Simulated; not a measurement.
# HfNiSnSiRh2F6, a composed functional: a self-consistent calculation at fixed positions

Program: an electronic-structure code (development build), plane waves with its own PAW datasets. The cell is a stack of two films. It was generated, and needn't be a real material.

## Input

Lengths are in Å, energies in eV and positions fractional. Keys for the starting density, mixing and convergence are left out.

```yaml
crystal:
  lattice:
    - [4.816057, -0.038357, 0.003142]
    - [-2.37481, -4.145726, 0.066123]
    - [0.005491, -0.136611, 8.593985]
  atoms:
    - { symbol: Hf, position: [0.965924, 0.30513, 0.085696] }
    - { symbol: Ni, position: [0.292119, 0.998152, 0.236941] }
    - { symbol: Sn, position: [0.640992, 0.639197, 0.162518] }
    - { symbol: Si, position: [0.861209, 0.928219, 0.672234] }
    - { symbol: Rh, position: [0.524836, 0.282643, 0.830141] }
    - { symbol: Rh, position: [0.14435, 0.558549, 0.519524] }
    - { symbol: F, position: [0.030939, 0.798551, 0.801471] }
    - { symbol: F, position: [0.979132, 0.194847, 0.801786] }
    - { symbol: F, position: [0.721626, 0.05537, 0.556294] }
    - { symbol: F, position: [0.683144, 0.648735, 0.546369] }
    - { symbol: F, position: [0.11459, 0.047814, 0.566054] }
    - { symbol: F, position: [0.550724, 0.75864, 0.818152] }
kpoints:
  mp_grid: { grid: [4, 4, 2], shift: [0.5, 0.0, 0.0] }
magnetization:
  spin_polarized: false
scf:
  occupations: { method: cold, width: 0.0241 }
  lower_state_search: "off"
hamiltonian:
  pseudopotentials: { kind: paw }
  xc:
    exchange: { pbe: { weight: 1.0, kappa: 1.28, mu: 0.1901 } }
    correlation: pbe
basis:
  ecutwfc: 420
```

## Result

- Free energy: -45756.0732 eV per cell, -3813.0061 eV per atom (its zero depends on the PAW datasets)
- Energy extrapolated to zero smearing: -45756.0732 eV per cell
- Valence electrons: 138
- k-points at the start of the run: 16
- Spin: not polarised

Electrons near each atom are the smooth valence density's integral over a sphere (radii in Å: Hf 1.40, Ni 1.38, Sn 1.40, Si 1.40, Rh 1.40, F 0.96). The spheres may overlap, only waves up to 11 Å⁻¹ are summed, and the values aren't ionic charges.

| Atom | Electrons |
|---|---|
| Hf 1 | 23.73 |
| Ni 2 | 17.22 |
| Sn 3 | 12.34 |
| Si 4 | 12.00 |
| Rh 5 | 15.90 |
| Rh 6 | 15.79 |
| F 7 | 6.84 |
| F 8 | 6.89 |
| F 9 | 6.98 |
| F 10 | 6.86 |
| F 11 | 7.04 |
| F 12 | 6.78 |

Long-wave Fourier components of the smooth valence density, as its integral over the cell times exp(-iG·r), in electrons:

| h k l | d, Å | Re | Im |
|---|---|---|---|
| 0 0 1 | 8.591 | 7.49 | 4.08 |
| 0 0 2 | 4.295 | -5.31 | -23.6 |
| 1 0 0 | 4.198 | 13.1 | -0.30 |
| 0 1 0 | 4.163 | 0.79 | -11.4 |
| 1 -1 0 | 4.140 | -1.75 | 3.93 |
| 1 0 1 | 3.797 | -11.5 | 7.00 |
| 0 1 1 | 3.794 | -2.61 | -22.8 |
| 1 -1 -1 | 3.752 | 1.37 | -6.64 |
| 1 0 -1 | 3.746 | 10.1 | 13.0 |
| 1 -1 1 | 3.708 | -2.29 | 8.86 |
| 0 1 -1 | 3.700 | -4.67 | -19.6 |
| 0 1 2 | 3.038 | -23.9 | 0.15 |
| 1 0 2 | 3.028 | 26.9 | -12.1 |
| 1 -1 -2 | 3.004 | -28.9 | 27.7 |

This state isn't known to be the ground state.
